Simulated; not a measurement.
# Li2F8Co2, r2SCAN: a self-consistent calculation at fixed positions

Program: an electronic-structure code (development build), plane waves with its own PAW datasets. The cell is a crystal's, with a point defect. It was generated, and needn't be a real material. It carries a charge of +2 e.

## Input

Lengths are in Å, energies in eV and positions fractional. Keys for the starting density, mixing and convergence are left out.

```yaml
crystal:
  lattice:
    - [5.446705, -0.040445, 0.043113]
    - [-0.03461, 4.661163, 0.022617]
    - [-2.240734, 0.041513, 5.075854]
  atoms:
    - { symbol: Li, position: [0.500632, 0.494069, 0.011099] }
    - { symbol: F, position: [0.493142, 0.013101, 0.498723] }
    - { symbol: Co, position: [0.992999, 0.992146, 0.000537] }
    - { symbol: Co, position: [0.965664, 0.483057, 0.490444] }
    - { symbol: F, position: [0.883037, 0.838635, 0.652952] }
    - { symbol: F, position: [0.15443, 0.317624, 0.868392] }
    - { symbol: Li, position: [0.160468, 0.207864, 0.325567] }
    - { symbol: F, position: [0.857715, 0.713078, 0.155479] }
    - { symbol: F, position: [0.286162, 0.691381, 0.59612] }
    - { symbol: F, position: [0.6383, 0.169374, 0.84211] }
    - { symbol: F, position: [0.716391, 0.314769, 0.406124] }
    - { symbol: F, position: [0.309215, 0.799742, 0.079765] }
kpoints:
  mp_grid: { grid: [4, 4, 4], shift: [0.0, 0.5, 0.5] }
magnetization:
  spin_polarized: false
scf:
  occupations: { method: fermi_dirac }
  lower_state_search: "off"
hamiltonian:
  pseudopotentials: { kind: paw }
  xc: r2scan
total_charge: 2
basis:
  ecutwfc: 500
```

## Result

- Free energy: -17150.3965 eV per cell, -1429.1997 eV per atom (its zero depends on the PAW datasets)
- Energy extrapolated to zero smearing: -17150.1907 eV per cell
- Valence electrons: 94
- k-points at the start of the run: 32
- Spin: not polarised

Electrons near each atom are the smooth valence density's integral over a sphere (radii in Å: Li 1.40, F 0.96, Co 1.39). The spheres may overlap, only waves up to 11 Å⁻¹ are summed, and the values aren't ionic charges.

| Atom | Electrons |
|---|---|
| Li 1 | 3.23 |
| F 2 | 6.40 |
| Co 3 | 16.93 |
| Co 4 | 18.45 |
| F 5 | 6.56 |
| F 6 | 6.62 |
| Li 7 | 3.26 |
| F 8 | 6.67 |
| F 9 | 6.55 |
| F 10 | 6.50 |
| F 11 | 6.93 |
| F 12 | 6.58 |

Long-wave Fourier components of the smooth valence density, as the integral over the cell of the density times exp(-iG·r), in electrons:

| h k l | d, Å | Re | Im |
|---|---|---|---|
| 0 0 1 | 5.093 | -2.16 | 4.00 |
| 1 0 0 | 5.000 | 24.5 | 4.40 |
| 0 1 0 | 4.661 | 4.14 | 3.01 |
| 1 0 -1 | 4.593 | 0.77 | -6.17 |
| 0 1 1 | 3.455 | 24.5 | 5.79 |
| 1 -1 0 | 3.426 | -10.5 | -3.78 |
| 0 1 -1 | 3.422 | 17.0 | -1.69 |
| 1 1 0 | 3.393 | 1.39 | 4.43 |
| 1 -1 -1 | 3.301 | 40.7 | 2.30 |
| 1 1 -1 | 3.243 | 32.7 | 2.43 |
| 1 0 1 | 3.019 | 6.05 | -6.81 |
| 1 0 -2 | 2.753 | 17.4 | 0.09 |
| 2 0 -1 | 2.709 | -5.97 | -7.60 |
| 0 0 2 | 2.547 | 28.5 | -1.39 |

This state isn't known to be the ground state. Spin polarisation was switched off, and a magnetic state may lie much lower.
